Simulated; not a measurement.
# Au4Cu4, PBE: a self-consistent calculation at fixed positions

Program: an electronic-structure code (development build), plane waves with its own PAW datasets. The cell is strained, with displaced atoms. It was generated, and needn't be a real material.

## Input

Lengths are in Å, energies in eV and positions fractional. Keys for the starting density, mixing and convergence are left out.

```yaml
crystal:
  lattice:
    - [5.604071, 0.023396, 0.024309]
    - [0.023396, 5.742257, -0.056757]
    - [0.015931, -0.037196, 3.575717]
  atoms:
    - { symbol: Au, position: [0.019721, 0.019964, 0.028121] }
    - { symbol: Au, position: [0.016954, 0.493574, 0.967595] }
    - { symbol: Au, position: [0.515386, 0.006083, 0.96173] }
    - { symbol: Au, position: [0.502156, 0.526064, 0.032182] }
    - { symbol: Cu, position: [0.205846, 0.222399, 0.484868] }
    - { symbol: Cu, position: [0.199146, 0.766309, 0.48047] }
    - { symbol: Cu, position: [0.752265, 0.226379, 0.541352] }
    - { symbol: Cu, position: [0.748644, 0.754065, 0.497734] }
kpoints:
  mp_grid: { grid: [3, 3, 5], shift: [0.5, 0.0, 0.0] }
magnetization:
  spin_polarized: false
scf:
  occupations: { method: fermi_dirac }
  lower_state_search: "off"
hamiltonian:
  pseudopotentials: { kind: paw }
  xc: pbe
basis:
  ecutwfc: 420
```

## Result

- Free energy: -79096.8768 eV per cell, -9887.1096 eV per atom (its zero depends on the PAW datasets)
- Energy extrapolated to zero smearing: -79096.8382 eV per cell
- Valence electrons: 152
- k-points at the start of the run: 23
- Spin: not polarised

Electrons near each atom are the smooth valence density's integral over a sphere (radii in Å: Au 1.40, Cu 1.40). The spheres may overlap, only waves up to 11 Å⁻¹ are summed, and the values aren't ionic charges.

| Atom | Electrons |
|---|---|
| Au 1 | 18.23 |
| Au 2 | 18.05 |
| Au 3 | 17.98 |
| Au 4 | 17.91 |
| Cu 5 | 19.00 |
| Cu 6 | 18.81 |
| Cu 7 | 18.77 |
| Cu 8 | 18.69 |

Long-wave Fourier components of the smooth valence density, as its integral over the cell times exp(-iG·r), in electrons:

| h k l | d, Å | Re | Im |
|---|---|---|---|
| 0 1 0 | 5.741 | 7.92 | -0.30 |
| 1 0 0 | 5.604 | 10.2 | -0.41 |
| 1 1 0 | 4.027 | 0.59 | -4.32 |
| 1 -1 0 | 3.994 | 1.56 | 3.31 |
| 0 0 1 | 3.575 | -9.40 | 1.25 |
| 0 1 -1 | 3.063 | -11.2 | -2.06 |
| 1 0 1 | 3.026 | -15.4 | -3.38 |
| 0 1 1 | 3.007 | -1.78 | -0.38 |
| 1 0 -1 | 3.002 | -1.76 | -1.35 |
| 0 2 0 | 2.871 | -11.4 | -11.8 |
| 2 0 0 | 2.802 | -8.37 | -23.2 |
| 1 -1 1 | 2.691 | -2.93 | -6.83 |
| 1 1 -1 | 2.684 | 1.33 | 3.95 |
| 1 1 1 | 2.663 | -2.64 | -6.47 |

This state isn't known to be the ground state.
